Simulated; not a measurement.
# Si2NH6F, r2SCAN: a self-consistent calculation at fixed positions

Program: an electronic-structure code (development build), plane waves with its own PAW datasets. The system is an isolated atom, molecule or cluster in a periodic box.

## Input

Lengths are in Å, energies in eV and positions fractional. Keys for the starting density, mixing and convergence are left out.

```yaml
crystal:
  lattice:
    - [15.251045, 0.0, 0.0]
    - [0.0, 15.995759, 0.0]
    - [0.0, 0.0, 15.715224]
  atoms:
    - { symbol: Si, position: [0.522862079, 0.58795245, 0.54883631] }
    - { symbol: "N", position: [0.496863842, 0.481594253, 0.536541812] }
    - { symbol: Si, position: [0.478285207, 0.462341493, 0.425609091] }
    - { symbol: H, position: [0.494872467, 0.611319336, 0.626761612] }
    - { symbol: H, position: [0.61540176, 0.604948866, 0.537804203] }
    - { symbol: H, position: [0.474959324, 0.633307492, 0.48625462] }
    - { symbol: H, position: [0.558003471, 0.445238703, 0.549210803] }
    - { symbol: F, position: [0.505153145, 0.366692508, 0.396222608] }
    - { symbol: H, position: [0.51985952, 0.523475782, 0.373238388] }
    - { symbol: H, position: [0.38459824, 0.471793832, 0.40767139] }
kpoints:
  mp_grid: { grid: [1, 1, 1], shift: [0.0, 0.0, 0.0] }
magnetization:
  spin_polarized: false
scf:
  occupations: { method: fermi_dirac }
  lower_state_search: "off"
hamiltonian:
  pseudopotentials: { kind: paw }
  xc: r2scan
basis:
  ecutwfc: 500
```

## Result

- Free energy: -2570.2077 eV per cell, -257.0208 eV per atom (its zero depends on the PAW datasets)
- Energy extrapolated to zero smearing: -2570.2077 eV per cell
- Valence electrons: 26
- k-points at the start of the run: 1
- Spin: not polarised

Electrons near each atom are the smooth valence density's integral over a sphere (radii in Å: Si 1.40, N 1.02, H 0.66, F 0.96). The spheres may overlap, only waves up to 11 Å⁻¹ are summed, and the values aren't ionic charges.

| Atom | Electrons |
|---|---|
| Si 1 | 4.63 |
| N 2 | 5.21 |
| Si 3 | 5.06 |
| H 4 | 0.83 |
| H 5 | 0.76 |
| H 6 | 0.78 |
| H 7 | 0.79 |
| F 8 | 6.79 |
| H 9 | 0.78 |
| H 10 | 0.76 |

Long-wave Fourier components of the smooth valence density, as its integral over the cell times exp(-iG·r), in electrons:

| h k l | d, Å | Re | Im |
|---|---|---|---|
| 0 1 0 | 15.996 | -21.5 | -3.07 |
| 0 0 1 | 15.715 | -22.4 | -3.79 |
| 1 0 0 | 15.251 | -24.7 | 0.36 |
| 0 1 1 | 11.210 | 14.3 | 4.82 |
| 0 1 -1 | 11.210 | 23.1 | -0.42 |
| 1 1 0 | 11.038 | 19.9 | 3.06 |
| 1 -1 0 | 11.038 | 20.9 | -3.32 |
| 1 0 1 | 10.944 | 20.6 | 3.26 |
| 1 0 -1 | 10.944 | 21.9 | -4.04 |
| 1 1 1 | 9.033 | -12.3 | -4.76 |
| 1 1 -1 | 9.033 | -22.1 | 0.46 |
| 1 -1 1 | 9.033 | -21.8 | 0.16 |
| 1 -1 -1 | 9.033 | -14.6 | 4.87 |
| 0 2 0 | 7.998 | 11.0 | 4.18 |

This state isn't known to be the ground state.
